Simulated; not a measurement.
# Ta5Sb4, PBE: a self-consistent calculation at fixed positions

Program: an electronic-structure code (development build), plane waves with its own PAW datasets. The cell is strained, with displaced atoms. It was generated, and needn't be a real material.

## Input

Lengths are in Å, energies in eV and positions fractional. Keys for the starting density, mixing and convergence are left out.

```yaml
crystal:
  lattice:
    - [-0.011947, 0.009873, 3.582136]
    - [5.143614, -5.200499, 1.759544]
    - [5.128528, 5.173465, -1.794064]
  atoms:
    - { symbol: Ta, position: [0.013342, 0.986483, 0.998122] }
    - { symbol: Ta, position: [0.325102, 0.041694, 0.692475] }
    - { symbol: Ta, position: [0.405031, 0.326652, 0.09258] }
    - { symbol: Ta, position: [0.700011, 0.951091, 0.313426] }
    - { symbol: Ta, position: [0.644212, 0.676422, 0.94515] }
    - { symbol: Sb, position: [0.063681, 0.249989, 0.349453] }
    - { symbol: Sb, position: [0.379411, 0.633013, 0.259942] }
    - { symbol: Sb, position: [0.959197, 0.764105, 0.661503] }
    - { symbol: Sb, position: [0.667496, 0.351047, 0.766596] }
kpoints:
  mp_grid: { grid: [5, 3, 3], shift: [0.0, 0.5, 0.5] }
magnetization:
  spin_polarized: false
scf:
  occupations: { method: fermi_dirac }
  lower_state_search: "off"
hamiltonian:
  pseudopotentials: { kind: paw }
  xc: pbe
basis:
  ecutwfc: 420
```

## Result

- Free energy: -75599.4573 eV per cell, -8399.9397 eV per atom (its zero depends on the PAW datasets)
- Energy extrapolated to zero smearing: -75599.3990 eV per cell
- Valence electrons: 125
- k-points at the start of the run: 23
- Spin: not polarised

Electrons near each atom are the smooth valence density's integral over a sphere (radii in Å: Ta 1.40, Sb 1.40). The spheres may overlap, only waves up to 11 Å⁻¹ are summed, and the values aren't ionic charges.

| Atom | Electrons |
|---|---|
| Ta 1 | 11.23 |
| Ta 2 | 11.24 |
| Ta 3 | 11.34 |
| Ta 4 | 11.14 |
| Ta 5 | 11.24 |
| Sb 6 | 13.43 |
| Sb 7 | 13.34 |
| Sb 8 | 13.43 |
| Sb 9 | 13.25 |

Long-wave Fourier components of the smooth valence density, as its integral over the cell times exp(-iG·r), in electrons:

| h k l | d, Å | Re | Im |
|---|---|---|---|
| 0 1 0 | 7.322 | 7.12 | 0.67 |
| 0 0 1 | 7.284 | 8.87 | -1.66 |
| 0 1 -1 | 5.192 | -1.88 | -2.56 |
| 0 1 1 | 5.136 | -10.2 | 4.09 |
| 0 2 0 | 3.661 | -12.4 | 3.61 |
| 0 0 2 | 3.642 | -22.2 | 2.22 |
| 1 0 0 | 3.392 | -2.69 | 1.95 |
| 1 0 -1 | 3.389 | 1.48 | -0.67 |
| 1 1 -1 | 3.381 | 8.53 | -0.81 |
| 1 1 0 | 3.375 | 8.01 | -0.04 |
| 0 2 -1 | 3.285 | 13.0 | 1.86 |
| 0 1 -2 | 3.275 | -0.55 | 3.47 |
| 0 2 1 | 3.257 | -2.02 | 0.36 |
| 0 1 2 | 3.247 | 10.3 | 1.10 |

This state isn't known to be the ground state.
